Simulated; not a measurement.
# C4K2Cu2, LDA: a self-consistent calculation at fixed positions

Program: an electronic-structure code (development build), plane waves with its own PAW datasets. The cell matches entry 1536164 of the Crystallography Open Database, at 0.992 times its volume per atom.

## Input

Lengths are in Å, energies in eV and positions fractional. Keys for the starting density, mixing and convergence are left out.

```yaml
crystal:
  lattice:
    - [4.89608364, 0.0, 0.0]
    - [0.0, 4.89608364, 0.0]
    - [0.0, 0.0, 7.58654632]
  atoms:
    - { symbol: C, position: [0.1223, 0.5, 0.5] }
    - { symbol: C, position: [0.5, 0.1223, 0.0] }
    - { symbol: C, position: [0.8777, 0.5, 0.5] }
    - { symbol: C, position: [0.5, 0.8777, 0.0] }
    - { symbol: K, position: [0.0, 0.0, 0.25] }
    - { symbol: K, position: [0.0, 0.0, 0.75] }
    - { symbol: Cu, position: [0.5, 0.5, 0.0], spin: 1, spin_axis: [0.52146, -0.42395, 0.7405] }
    - { symbol: Cu, position: [0.5, 0.5, 0.5], spin: 1, spin_axis: [0.85672, 0.20733, 0.47228] }
kpoints:
  mp_grid: { grid: [4, 4, 3], shift: [0.0, 0.0, 0.0] }
magnetization:
  noncollinear: true
  spin_orbit: false
scf:
  occupations: { method: fermi_dirac, width: 0.0186 }
hamiltonian:
  pseudopotentials: { kind: paw }
  xc: lda
basis:
  ecutwfc: 420
```

## Result

- Free energy: -17072.2096 eV per cell, -2134.0262 eV per atom (its zero depends on the PAW datasets)
- Energy extrapolated to zero smearing: -17072.2096 eV per cell
- Valence electrons: 72
- k-points at the start of the run: 12
- Spin: spinor wavefunctions, with every site's spin moment under 0.01 μB

Electrons near each atom are the smooth valence density's integral over a sphere (radii in Å: C 1.06, K 1.40, Cu 1.40). The spheres may overlap, only waves up to 11 Å⁻¹ are summed, and the values aren't ionic charges.

| Atom | Electrons |
|---|---|
| C 1 | 4.44 |
| C 2 | 4.44 |
| C 3 | 4.44 |
| C 4 | 4.44 |
| K 5 | 7.77 |
| K 6 | 7.77 |
| Cu 7 | 18.96 |
| Cu 8 | 18.96 |

Long-wave Fourier components of the smooth valence density, as its integral over the cell times exp(-iG·r), in electrons:

| h k l | d, Å | Re | Im |
|---|---|---|---|
| 0 1 0 | 4.896 | -22.2 | 0.00 |
| 1 0 0 | 4.896 | -22.2 | 0.00 |
| 0 1 1 | 4.114 | 10.6 | 0.00 |
| 0 1 -1 | 4.114 | 10.6 | 0.00 |
| 1 0 1 | 4.114 | -10.6 | 0.00 |
| 1 0 -1 | 4.114 | -10.6 | 0.00 |
| 0 0 2 | 3.793 | 31.3 | 0.00 |
| 1 1 0 | 3.462 | 34.4 | 0.00 |
| 1 -1 0 | 3.462 | 34.4 | 0.00 |
| 0 1 2 | 2.999 | -40.5 | 0.00 |
| 0 1 -2 | 2.999 | -40.5 | 0.00 |
| 1 0 2 | 2.999 | -40.5 | 0.00 |
| 1 0 -2 | 2.999 | -40.5 | 0.00 |
| 1 1 2 | 2.557 | 12.8 | 0.00 |

This state isn't known to be the ground state.
